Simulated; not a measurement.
# Pb5Cd6S2, PBE: a self-consistent calculation at fixed positions

Program: an electronic-structure code (development build), plane waves with its own PAW datasets. The cell is a known structure type with other elements put in, then strained and with its atoms displaced. It was generated, and needn't be a real material.

## Input

Lengths are in Å, energies in eV and positions fractional. Keys for the starting density, mixing and convergence are left out.

```yaml
crystal:
  lattice:
    - [0.032292, 3.996506, 0.015359]
    - [6.328703, -1.946078, 0.0339]
    - [1.71776, -0.035064, -12.925103]
  atoms:
    - { symbol: Pb, position: [0.002342, 0.017221, 0.99612] }
    - { symbol: Cd, position: [0.358463, 0.722929, 0.937242] }
    - { symbol: Cd, position: [0.63618, 0.296408, 0.059342] }
    - { symbol: Cd, position: [0.131215, 0.18703, 0.794845] }
    - { symbol: Cd, position: [0.861876, 0.710159, 0.198452] }
    - { symbol: Pb, position: [0.057141, 0.250784, 0.529404] }
    - { symbol: Pb, position: [0.861087, 0.735702, 0.476942] }
    - { symbol: Pb, position: [0.211348, 0.415146, 0.23383] }
    - { symbol: Pb, position: [0.736073, 0.572889, 0.740238] }
    - { symbol: S, position: [0.314831, 0.591702, 0.406476] }
    - { symbol: S, position: [0.810049, 0.474909, 0.584965] }
    - { symbol: Cd, position: [0.359381, 0.871709, 0.625011] }
    - { symbol: Cd, position: [0.583382, 0.12383, 0.346103] }
kpoints:
  mp_grid: { grid: [5, 3, 2], shift: [0.5, 0.5, 0.5] }
magnetization:
  spin_polarized: false
scf:
  occupations: { method: fermi_dirac }
  lower_state_search: "off"
hamiltonian:
  pseudopotentials: { kind: paw }
  xc: pbe
total_charge: 1
basis:
  ecutwfc: 420
```

## Result

- Free energy: -110864.6394 eV per cell, -8528.0492 eV per atom (its zero depends on the PAW datasets)
- Energy extrapolated to zero smearing: -110864.5624 eV per cell
- Valence electrons: 201
- k-points at the start of the run: 15
- Spin: not polarised

Electrons near each atom are the smooth valence density's integral over a sphere (radii in Å: Pb 1.40, Cd 1.40, S 1.32). The spheres may overlap, only waves up to 11 Å⁻¹ are summed, and the values aren't ionic charges.

| Atom | Electrons |
|---|---|
| Pb 1 | 12.11 |
| Cd 2 | 18.63 |
| Cd 3 | 18.68 |
| Cd 4 | 18.67 |
| Cd 5 | 18.73 |
| Pb 6 | 12.29 |
| Pb 7 | 12.68 |
| Pb 8 | 12.13 |
| Pb 9 | 12.20 |
| S 10 | 5.61 |
| S 11 | 6.30 |
| Cd 12 | 18.74 |
| Cd 13 | 18.65 |

Long-wave Fourier components of the smooth valence density, as its integral over the cell times exp(-iG·r), in electrons:

| h k l | d, Å | Re | Im |
|---|---|---|---|
| 0 0 1 | 12.936 | 0.70 | -0.99 |
| 0 0 2 | 6.468 | 5.18 | -5.82 |
| 0 1 0 | 6.294 | 0.42 | 1.48 |
| 0 1 1 | 5.961 | -8.75 | 5.07 |
| 0 1 -1 | 5.400 | 1.88 | -13.6 |
| 0 1 2 | 4.823 | 21.3 | 14.9 |
| 0 0 3 | 4.312 | 6.96 | 7.94 |
| 0 1 -2 | 4.252 | 3.10 | -5.64 |
| 1 0 0 | 3.828 | 2.71 | -0.18 |
| 1 -1 0 | 3.790 | -1.31 | -9.36 |
| 0 1 3 | 3.785 | -11.6 | -2.68 |
| 1 0 1 | 3.702 | 22.8 | 2.94 |
| 1 -1 -1 | 3.682 | 21.4 | -8.20 |
| 1 0 -1 | 3.640 | -27.8 | -4.92 |

This state isn't known to be the ground state.
